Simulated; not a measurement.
# LaHg, a composed functional: a self-consistent calculation at fixed positions

Program: an electronic-structure code (development build), plane waves with its own PAW datasets. The cell is a known structure type with other elements put in, then strained and with its atoms displaced. It was generated, and needn't be a real material.

## Input

Lengths are in Å, energies in eV and positions fractional. Keys for the starting density, mixing and convergence are left out.

```yaml
crystal:
  lattice:
    - [4.010026, -0.052889, -0.017695]
    - [-0.052889, 3.992586, 0.03711]
    - [-0.017695, 0.03711, 3.857368]
  atoms:
    - { symbol: La, position: [0.496246, 0.482088, 0.491502] }
    - { symbol: Hg, position: [0.974808, 0.047781, 0.015545] }
kpoints:
  mp_grid: { grid: [3, 3, 3], shift: [0, 0, 0] }
magnetization:
  spin_polarized: false
scf:
  occupations: { method: cold, width: 0.0936 }
hamiltonian:
  pseudopotentials: { kind: paw }
  xc: { exchange: pbesol, correlation: pbesol, exx: { coeff: 0.225 } }
basis:
  ecutwfc: 420
```

## Result

The hybrid ran on the mesh above. Its free energy and density were then corrected to a 5×5×5 mesh, by adding the change that a PBEsol run showed between the two meshes.

- Free energy: -19892.3156 eV per cell, -9946.1578 eV per atom (its zero depends on the PAW datasets)
- Valence electrons: 31
- k-points at the start of the run: 14
- Spin: not polarised

Electrons near each atom are the smooth valence density's integral over a sphere (radii in Å: La 1.40, Hg 1.40). The spheres may overlap, only waves up to 11 Å⁻¹ are summed, and the values aren't ionic charges.

| Atom | Electrons |
|---|---|
| La 1 | 8.12 |
| Hg 2 | 18.64 |

Long-wave Fourier components of the smooth valence density, as its integral over the cell times exp(-iG·r), in electrons:

| h k l | d, Å | Re | Im |
|---|---|---|---|
| 1 0 0 | 4.009 | 9.15 | 2.27 |
| 0 1 0 | 3.991 | 8.70 | -5.19 |
| 0 0 1 | 3.857 | 9.25 | -1.76 |
| 1 -1 0 | 2.866 | 14.4 | 4.99 |
| 0 1 1 | 2.800 | 14.2 | -3.99 |
| 1 1 0 | 2.792 | 15.0 | -1.19 |
| 1 0 -1 | 2.791 | 14.7 | 2.86 |
| 1 0 1 | 2.767 | 14.9 | 0.96 |
| 0 1 -1 | 2.748 | 14.6 | -2.13 |
| 1 -1 -1 | 2.322 | 5.73 | 5.36 |
| 1 -1 1 | 2.279 | 6.44 | 3.36 |
| 1 1 1 | 2.269 | 6.78 | -2.61 |
| 1 1 -1 | 2.254 | 6.97 | -0.59 |
| 2 0 0 | 2.004 | 8.82 | 2.49 |

This state isn't known to be the ground state.
